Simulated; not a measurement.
# Ge2Cs2Zn2, r2SCAN: a self-consistent calculation at fixed positions

Program: an electronic-structure code (development build), plane waves with its own PAW datasets. The cell is a known structure type with other elements put in, at an estimated volume. It was generated, and needn't be a real material.

## Input

Lengths are in Å, energies in eV and positions fractional. Keys for the starting density, mixing and convergence are left out.

```yaml
crystal:
  lattice:
    - [4.622257, 0.0, 0.0]
    - [-2.311129, 4.002997, 0.0]
    - [0.0, 0.0, 10.012989]
  atoms:
    - { symbol: Ge, position: [0.3333, 0.6667, 0.25] }
    - { symbol: Ge, position: [0.6666, 0.3333, 0.75] }
    - { symbol: Cs, position: [0.0, 0.0, 0.0] }
    - { symbol: Cs, position: [0.0, 0.0, 0.5] }
    - { symbol: Zn, position: [0.3333, 0.6667, 0.75] }
    - { symbol: Zn, position: [0.6666, 0.3333, 0.25] }
kpoints:
  mp_grid: { grid: [5, 5, 2], shift: [0.0, 0.0, 0.5] }
magnetization:
  spin_polarized: false
scf:
  occupations: { method: fermi_dirac }
  lower_state_search: "off"
hamiltonian:
  pseudopotentials: { kind: paw }
  xc: r2scan
basis:
  ecutwfc: 500
```

## Result

- Free energy: -26628.2792 eV per cell, -4438.0465 eV per atom (its zero depends on the PAW datasets)
- Energy extrapolated to zero smearing: -26628.1744 eV per cell
- Valence electrons: 70
- k-points at the start of the run: 9
- Spin: not polarised

Electrons near each atom are the smooth valence density's integral over a sphere (radii in Å: Ge 1.40, Cs 1.40, Zn 1.40). The spheres may overlap, only waves up to 11 Å⁻¹ are summed, and the values aren't ionic charges.

| Atom | Electrons |
|---|---|
| Ge 1 | 12.75 |
| Ge 2 | 12.75 |
| Cs 3 | 6.68 |
| Cs 4 | 6.68 |
| Zn 5 | 11.08 |
| Zn 6 | 11.08 |

Long-wave Fourier components of the smooth valence density, as its integral over the cell times exp(-iG·r), in electrons:

| h k l | d, Å | Re | Im |
|---|---|---|---|
| 0 0 2 | 5.006 | -33.4 | 0.00 |
| 0 1 0 | 4.003 | -11.4 | 0.00 |
| 1 0 0 | 4.003 | -11.4 | -0.01 |
| 1 -1 0 | 4.003 | -11.4 | -0.01 |
| 0 1 1 | 3.717 | 2.59 | 0.00 |
| 0 1 -1 | 3.717 | -2.59 | 0.00 |
| 1 0 1 | 3.717 | -2.59 | 0.00 |
| 1 0 -1 | 3.717 | 2.59 | 0.00 |
| 1 -1 1 | 3.717 | 2.59 | 0.00 |
| 1 -1 -1 | 3.717 | -2.59 | 0.00 |
| 0 1 2 | 3.127 | 25.0 | 0.00 |
| 0 1 -2 | 3.127 | 25.0 | 0.00 |
| 1 0 2 | 3.127 | 25.0 | 0.01 |
| 1 0 -2 | 3.127 | 25.0 | 0.01 |

This state isn't known to be the ground state.
